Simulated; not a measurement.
# Al2Ag2Te4, r2SCAN: a self-consistent calculation at fixed positions

Program: an electronic-structure code (development build), plane waves with its own PAW datasets. The cell is strained, with displaced atoms. It was generated, and needn't be a real material.

## Input

Lengths are in Å, energies in eV and positions fractional. Keys for the starting density, mixing and convergence are left out.

```yaml
crystal:
  lattice:
    - [-0.052399, 6.090864, 0.021306]
    - [6.230385, -0.052399, -0.048941]
    - [3.134972, 2.999216, -5.852112]
  atoms:
    - { symbol: Al, position: [0.536108, 0.460981, 0.978811] }
    - { symbol: Al, position: [0.236588, 0.73231, 0.492566] }
    - { symbol: Ag, position: [0.936666, 0.008107, 0.007984] }
    - { symbol: Ag, position: [0.779828, 0.202625, 0.483966] }
    - { symbol: Te, position: [0.394193, 0.435209, 0.708162] }
    - { symbol: Te, position: [0.57396, 0.170098, 0.23035] }
    - { symbol: Te, position: [0.901979, 0.900757, 0.744313] }
    - { symbol: Te, position: [0.174419, 0.642483, 0.221229] }
kpoints:
  mp_grid: { grid: [4, 4, 3], shift: [0.5, 0.5, 0.0] }
magnetization:
  spin_polarized: false
scf:
  occupations: { method: fermi_dirac }
  lower_state_search: "off"
hamiltonian:
  pseudopotentials: { kind: paw }
  xc: r2scan
basis:
  ecutwfc: 500
```

## Result

- Free energy: -44267.1404 eV per cell, -5533.3926 eV per atom (its zero depends on the PAW datasets)
- Energy extrapolated to zero smearing: -44267.1404 eV per cell
- Valence electrons: 108
- k-points at the start of the run: 24
- Spin: not polarised

Electrons near each atom are the smooth valence density's integral over a sphere (radii in Å: Al 1.40, Ag 1.40, Te 1.40). The spheres may overlap, only waves up to 11 Å⁻¹ are summed, and the values aren't ionic charges.

| Atom | Electrons |
|---|---|
| Al 1 | 2.66 |
| Al 2 | 2.29 |
| Ag 3 | 18.23 |
| Ag 4 | 18.21 |
| Te 5 | 14.34 |
| Te 6 | 14.58 |
| Te 7 | 14.44 |
| Te 8 | 14.27 |

Long-wave Fourier components of the smooth valence density, as the integral over the cell of the density times exp(-iG·r), in electrons:

| h k l | d, Å | Re | Im |
|---|---|---|---|
| 0 0 1 | 5.838 | 0.16 | -2.54 |
| 0 1 1 | 5.532 | 6.80 | 13.7 |
| 0 1 0 | 5.460 | 16.2 | -14.1 |
| 1 0 0 | 5.415 | 11.4 | 14.9 |
| 1 0 1 | 5.385 | 8.66 | -2.02 |
| 1 -1 0 | 4.392 | 2.12 | 11.9 |
| 1 1 1 | 4.318 | 0.04 | 6.55 |
| 1 -1 -1 | 3.537 | 25.9 | -42.5 |
| 1 -1 1 | 3.483 | 14.7 | 38.2 |
| 1 1 2 | 3.482 | 28.1 | -33.6 |
| 1 1 0 | 3.462 | 40.7 | 45.9 |
| 0 1 2 | 3.324 | 19.2 | -9.69 |
| 1 0 -1 | 3.289 | 13.3 | -10.9 |
| 0 1 -1 | 3.278 | 14.9 | 12.9 |

This state isn't known to be the ground state.
